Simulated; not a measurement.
# Tm2Si2O7, PBE: a self-consistent calculation at fixed positions

Program: an electronic-structure code (development build), plane waves with its own PAW datasets. The cell is strained, with displaced atoms. It was generated, and needn't be a real material.

## Input

Lengths are in Å, energies in eV and positions fractional. Keys for the starting density, mixing and convergence are left out.

```yaml
crystal:
  lattice:
    - [3.361491, 4.344388, -0.03844]
    - [3.508885, -4.457264, -0.085721]
    - [1.048892, -0.040251, -4.587401]
  atoms:
    - { symbol: Tm, position: [0.686517, 0.304385, 0.513303] }
    - { symbol: Tm, position: [0.309349, 0.685496, 0.513696] }
    - { symbol: Si, position: [0.224153, 0.224489, 0.067345] }
    - { symbol: Si, position: [0.76836, 0.769563, 0.921439] }
    - { symbol: O, position: [0.392931, 0.392311, 0.790139] }
    - { symbol: O, position: [0.610293, 0.630594, 0.219404] }
    - { symbol: O, position: [0.008842, 0.001987, 0.997065] }
    - { symbol: O, position: [0.38315, 0.089019, 0.281439] }
    - { symbol: O, position: [0.909268, 0.611419, 0.71707] }
    - { symbol: O, position: [0.610363, 0.916728, 0.722201] }
    - { symbol: O, position: [0.072282, 0.381049, 0.294245] }
kpoints:
  mp_grid: { grid: [4, 4, 4], shift: [0.0, 0.0, 0.5] }
magnetization:
  spin_polarized: false
scf:
  occupations: { method: fermi_dirac }
  lower_state_search: "off"
hamiltonian:
  pseudopotentials: { kind: paw }
  xc: pbe
basis:
  ecutwfc: 420
```

## Result

- Free energy: -31080.1582 eV per cell, -2825.4689 eV per atom (its zero depends on the PAW datasets)
- Energy extrapolated to zero smearing: -31079.6706 eV per cell
- Valence electrons: 96
- k-points at the start of the run: 32
- Spin: not polarised

Electrons near each atom are the smooth valence density's integral over a sphere (radii in Å: Tm 1.40, Si 1.40, O 0.95). The spheres may overlap, only waves up to 11 Å⁻¹ are summed, and the values aren't ionic charges.

| Atom | Electrons |
|---|---|
| Tm 1 | 21.05 |
| Tm 2 | 21.05 |
| Si 3 | 7.35 |
| Si 4 | 7.16 |
| O 5 | 6.01 |
| O 6 | 5.97 |
| O 7 | 5.91 |
| O 8 | 5.82 |
| O 9 | 5.84 |
| O 10 | 5.87 |
| O 11 | 5.78 |

Long-wave Fourier components of the smooth valence density, as its integral over the cell times exp(-iG·r), in electrons:

| h k l | d, Å | Re | Im |
|---|---|---|---|
| 0 1 0 | 5.392 | -15.1 | -0.30 |
| 1 0 0 | 5.239 | -15.9 | -0.01 |
| 0 0 1 | 4.567 | -30.7 | 3.41 |
| 1 -1 0 | 4.399 | -13.8 | 0.70 |
| 0 1 1 | 3.890 | 10.6 | -0.98 |
| 1 0 1 | 3.805 | 9.74 | -1.58 |
| 1 1 0 | 3.334 | 17.9 | 0.13 |
| 0 1 -1 | 3.185 | 20.9 | 1.99 |
| 1 -1 -1 | 3.184 | 33.0 | 1.26 |
| 1 0 -1 | 3.168 | 20.3 | 1.13 |
| 1 -1 1 | 3.153 | 33.5 | -2.61 |
| 1 1 1 | 3.066 | -37.2 | 1.84 |
| 1 -2 0 | 2.715 | 24.1 | -2.14 |
| 0 2 0 | 2.696 | -12.9 | -1.74 |

This state isn't known to be the ground state.
